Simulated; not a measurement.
# Fe4Y2, ωPBEh: a self-consistent calculation at fixed positions

Program: an electronic-structure code (development build), plane waves with its own PAW datasets. The cell is a known structure type with other elements put in, then strained and with its atoms displaced. It was generated, and needn't be a real material.

## Input

Lengths are in Å, energies in eV and positions fractional. Keys for the starting density, mixing and convergence are left out.

```yaml
crystal:
  lattice:
    - [-0.007641, 3.578287, 3.384671]
    - [3.512887, -0.15, 3.52703]
    - [3.40154, 3.609299, -0.038653]
  atoms:
    - { symbol: Fe, position: [0.628566, 0.622036, 0.656305] }
    - { symbol: Fe, position: [0.15509, 0.591838, 0.591264] }
    - { symbol: Fe, position: [0.610908, 0.627342, 0.107333] }
    - { symbol: Fe, position: [0.657717, 0.084319, 0.58097] }
    - { symbol: "Y", position: [0.997413, 0.030361, 0.982626] }
    - { symbol: "Y", position: [0.246907, 0.232533, 0.263836] }
kpoints:
  mp_grid: { grid: [3, 3, 3], shift: [0, 0, 0] }
magnetization:
  spin_polarized: false
scf:
  occupations: { method: fermi_dirac }
hamiltonian:
  pseudopotentials: { kind: paw }
  xc: wpbeh
basis:
  ecutwfc: 420
```

## Result

The hybrid ran on the mesh above. Its free energy and density were then corrected to a 5×4×5 mesh, by adding the change that a PBE run showed between the two meshes.

- Free energy: -25611.3262 eV per cell, -4268.5544 eV per atom (its zero depends on the PAW datasets)
- Valence electrons: 86
- k-points at the start of the run: 14
- Spin: not polarised

Electrons near each atom are the smooth valence density's integral over a sphere (radii in Å: Fe 1.40, Y 1.40). The spheres may overlap, only waves up to 11 Å⁻¹ are summed, and the values aren't ionic charges.

| Atom | Electrons |
|---|---|
| Fe 1 | 16.17 |
| Fe 2 | 16.09 |
| Fe 3 | 16.13 |
| Fe 4 | 16.13 |
| Y 5 | 9.21 |
| Y 6 | 9.19 |

Long-wave Fourier components of the smooth valence density, as its integral over the cell times exp(-iG·r), in electrons:

| h k l | d, Å | Re | Im |
|---|---|---|---|
| 0 1 0 | 4.231 | -10.7 | 10.8 |
| 0 0 1 | 4.056 | -13.3 | 10.1 |
| 1 0 0 | 4.011 | -11.9 | 11.2 |
| 1 1 1 | 4.006 | -2.52 | -20.1 |
| 1 0 1 | 3.664 | -4.70 | 1.34 |
| 1 1 0 | 3.471 | -0.03 | -1.80 |
| 0 1 1 | 3.458 | -4.67 | -1.10 |
| 0 1 -1 | 2.585 | 8.15 | 3.30 |
| 1 -1 0 | 2.557 | 10.2 | 9.79 |
| 1 2 1 | 2.486 | 8.60 | 1.86 |
| 1 1 2 | 2.475 | 6.57 | 11.0 |
| 2 1 1 | 2.459 | 7.83 | 5.82 |
| 1 0 -1 | 2.416 | 7.27 | 1.28 |
| 1 -1 1 | 2.245 | 16.2 | -14.9 |

This state isn't known to be the ground state.
